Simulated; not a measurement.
# F2, a composed functional: a self-consistent calculation at fixed positions

Program: an electronic-structure code (development build), plane waves with its own PAW datasets. The system is an isolated atom, molecule or cluster in a periodic box.

## Input

Lengths are in Å, energies in eV and positions fractional. Keys for the starting density, mixing and convergence are left out.

```yaml
crystal:
  lattice:
    - [9.996186, 0.0, 0.0]
    - [0.0, 13.498152, 0.0]
    - [0.0, 0.0, 9.024191]
  atoms:
    - { symbol: F, position: [0.766989, 0.965644, 0.299671] }
    - { symbol: F, position: [0.735902, 0.851608, 0.323001] }
kpoints:
  mp_grid: { grid: [1, 1, 1], shift: [0.0, 0.0, 0.0] }
magnetization:
  spin_polarized: false
scf:
  occupations: { method: fermi_dirac }
  lower_state_search: "off"
hamiltonian:
  pseudopotentials: { kind: paw }
  xc: { exchange: { rpw86: 0.19, rpbe: 0.81 }, correlation: pbe }
basis:
  ecutwfc: 420
```

## Result

- Free energy: -1617.0435 eV per cell, -808.5218 eV per atom (its zero depends on the PAW datasets)
- Energy extrapolated to zero smearing: -1617.0434 eV per cell
- Valence electrons: 14
- k-points at the start of the run: 1
- Spin: not polarised

Electrons near each atom are the smooth valence density's integral over a sphere (radii in Å: F 0.96). The spheres may overlap, only waves up to 11 Å⁻¹ are summed, and the values aren't ionic charges.

| Atom | Electrons |
|---|---|
| F 1 | 6.40 |
| F 2 | 6.40 |

Long-wave Fourier components of the smooth valence density, as its integral over the cell times exp(-iG·r), in electrons:

| h k l | d, Å | Re | Im |
|---|---|---|---|
| 0 1 0 | 13.498 | 10.9 | 7.02 |
| 1 0 0 | 9.996 | 0.12 | 13.5 |
| 0 0 1 | 9.024 | -5.07 | -12.5 |
| 1 1 0 | 8.033 | -6.46 | 10.2 |
| 1 -1 0 | 8.033 | 7.13 | 10.8 |
| 0 1 1 | 7.502 | 2.40 | -12.6 |
| 0 1 -1 | 7.502 | -9.92 | 6.96 |
| 0 2 0 | 6.749 | 4.10 | 9.11 |
| 1 0 1 | 6.698 | 12.1 | -5.05 |
| 1 0 -1 | 6.698 | -12.0 | -4.76 |
| 1 1 1 | 6.000 | 11.8 | 2.15 |
| 1 1 -1 | 6.000 | -6.52 | -9.13 |
| 1 -1 1 | 6.000 | 6.93 | -10.1 |
| 1 -1 -1 | 6.000 | -12.5 | 2.50 |

This state isn't known to be the ground state.
